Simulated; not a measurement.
# Sc2Ni2I6Cl, a composed functional: a self-consistent calculation at fixed positions

Program: an electronic-structure code (development build), plane waves with its own PAW datasets. The cell is a crystal's, with a point defect. It was generated, and needn't be a real material.

## Input

Lengths are in Å, energies in eV and positions fractional. Keys for the starting density, mixing and convergence are left out.

```yaml
crystal:
  lattice:
    - [7.802719, 0.067705, 0.00609]
    - [-3.842725, 6.651708, -0.040269]
    - [0.005102, -0.036009, 6.460624]
  atoms:
    - { symbol: Sc, position: [0.315253, 0.625365, 0.768436] }
    - { symbol: Sc, position: [0.661227, 0.361924, 0.261894] }
    - { symbol: Ni, position: [0.978911, 0.964799, 0.012596] }
    - { symbol: Ni, position: [0.99091, 0.993198, 0.506871] }
    - { symbol: I, position: [0.125342, 0.275403, 0.206091] }
    - { symbol: I, position: [0.858051, 0.186088, 0.730771] }
    - { symbol: I, position: [0.627873, 0.813207, 0.219677] }
    - { symbol: I, position: [0.810186, 0.665733, 0.786634] }
    - { symbol: I, position: [0.166686, 0.847768, 0.270589] }
    - { symbol: I, position: [0.364534, 0.15322, 0.78136] }
    - { symbol: Cl, position: [0.461925, 0.958578, 0.951644] }
kpoints:
  mp_grid: { grid: [3, 3, 3], shift: [0.5, 0.5, 0.5] }
magnetization:
  spin_polarized: false
scf:
  occupations: { method: gaussian, width: 0.1602 }
  lower_state_search: "off"
hamiltonian:
  pseudopotentials: { kind: paw }
  xc: { exchange: { rpw86: 0.42, rpbe: 0.58 }, correlation: pbesol }
basis:
  ecutwfc: 420
```

## Result

- Free energy: -62409.7845 eV per cell, -5673.6168 eV per atom (its zero depends on the PAW datasets)
- Energy extrapolated to zero smearing: -62409.6915 eV per cell
- Valence electrons: 167
- k-points at the start of the run: 14
- Spin: not polarised

Electrons near each atom are the smooth valence density's integral over a sphere (radii in Å: Sc 1.40, Ni 1.38, I 1.40, Cl 1.28). The spheres may overlap, only waves up to 11 Å⁻¹ are summed, and the values aren't ionic charges.

| Atom | Electrons |
|---|---|
| Sc 1 | 9.24 |
| Sc 2 | 9.16 |
| Ni 3 | 17.67 |
| Ni 4 | 17.34 |
| I 5 | 15.15 |
| I 6 | 15.11 |
| I 7 | 15.10 |
| I 8 | 15.11 |
| I 9 | 15.15 |
| I 10 | 15.19 |
| Cl 11 | 6.49 |

Long-wave Fourier components of the smooth valence density, as its integral over the cell times exp(-iG·r), in electrons:

| h k l | d, Å | Re | Im |
|---|---|---|---|
| 1 0 0 | 6.790 | 31.9 | 2.63 |
| 1 -1 0 | 6.688 | 35.7 | -2.12 |
| 0 1 0 | 6.684 | 45.5 | 3.60 |
| 0 0 1 | 6.460 | 15.5 | 1.33 |
| 1 0 -1 | 4.690 | 2.27 | 2.03 |
| 0 1 -1 | 4.671 | -7.28 | 8.66 |
| 1 0 1 | 4.671 | -15.7 | -4.19 |
| 1 -1 1 | 4.663 | 8.25 | -4.45 |
| 1 -1 -1 | 4.630 | -4.30 | 5.39 |
| 0 1 1 | 4.620 | 12.7 | 0.47 |
| 2 -1 0 | 3.901 | 26.6 | 12.1 |
| 1 1 0 | 3.899 | 17.8 | -10.4 |
| 1 -2 0 | 3.841 | 15.0 | -7.60 |
| 2 0 0 | 3.395 | 6.14 | 3.81 |

This state isn't known to be the ground state.
